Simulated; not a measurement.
# Si2Cd, a composed functional: a self-consistent calculation at fixed positions

Program: an electronic-structure code (development build), plane waves with its own PAW datasets. The cell is a known structure type with other elements put in, then strained and with its atoms displaced. It was generated, and needn't be a real material.

## Input

Lengths are in Å, energies in eV and positions fractional. Keys for the starting density, mixing and convergence are left out.

```yaml
crystal:
  lattice:
    - [3.83227, -0.007887, 0.116226]
    - [-1.922966, 3.345496, -0.046516]
    - [0.130292, 0.015012, 4.219837]
  atoms:
    - { symbol: Si, position: [0.341185, 0.687827, 0.494159] }
    - { symbol: Si, position: [0.674911, 0.299864, 0.507388] }
    - { symbol: Cd, position: [0.997304, 0.999002, 0.991253] }
kpoints:
  mp_grid: { grid: [3, 3, 3], shift: [0, 0, 0] }
magnetization:
  spin_polarized: false
scf:
  occupations: { method: fermi_dirac }
hamiltonian:
  pseudopotentials: { kind: paw }
  xc:
    exchange: pbe
    correlation: pbe
    exx: { coeff: 0.439, omega: 0.321 }
basis:
  ecutwfc: 420
```

## Result

The hybrid ran on the mesh above. Its free energy and density were then corrected to a 5×5×4 mesh, by adding the change that a PBE run showed between the two meshes.

- Free energy: -9531.9302 eV per cell, -3177.3101 eV per atom (its zero depends on the PAW datasets)
- Valence electrons: 28
- k-points at the start of the run: 14
- Spin: not polarised

Electrons near each atom are the smooth valence density's integral over a sphere (radii in Å: Si 1.40, Cd 1.40). The spheres may overlap, only waves up to 11 Å⁻¹ are summed, and the values aren't ionic charges.

| Atom | Electrons |
|---|---|
| Si 1 | 3.78 |
| Si 2 | 3.78 |
| Cd 3 | 18.74 |

Long-wave Fourier components of the smooth valence density, as its integral over the cell times exp(-iG·r), in electrons:

| h k l | d, Å | Re | Im |
|---|---|---|---|
| 0 0 1 | 4.214 | 11.9 | 0.90 |
| 0 1 0 | 3.341 | 13.5 | 0.05 |
| 1 -1 0 | 3.327 | 12.5 | 0.32 |
| 1 0 0 | 3.315 | 12.9 | 0.32 |
| 1 0 1 | 2.680 | 13.1 | 0.85 |
| 1 -1 1 | 2.677 | 13.4 | 0.72 |
| 0 1 1 | 2.627 | 12.7 | 0.77 |
| 0 1 -1 | 2.609 | 12.5 | -0.58 |
| 1 -1 -1 | 2.551 | 12.6 | -0.59 |
| 1 0 -1 | 2.536 | 12.5 | -0.48 |
| 0 0 2 | 2.107 | 10.2 | 1.08 |
| 1 -2 0 | 1.929 | 8.63 | 0.07 |
| 1 1 0 | 1.921 | 8.51 | 0.21 |
| 2 -1 0 | 1.913 | 8.56 | 0.27 |

This state isn't known to be the ground state.
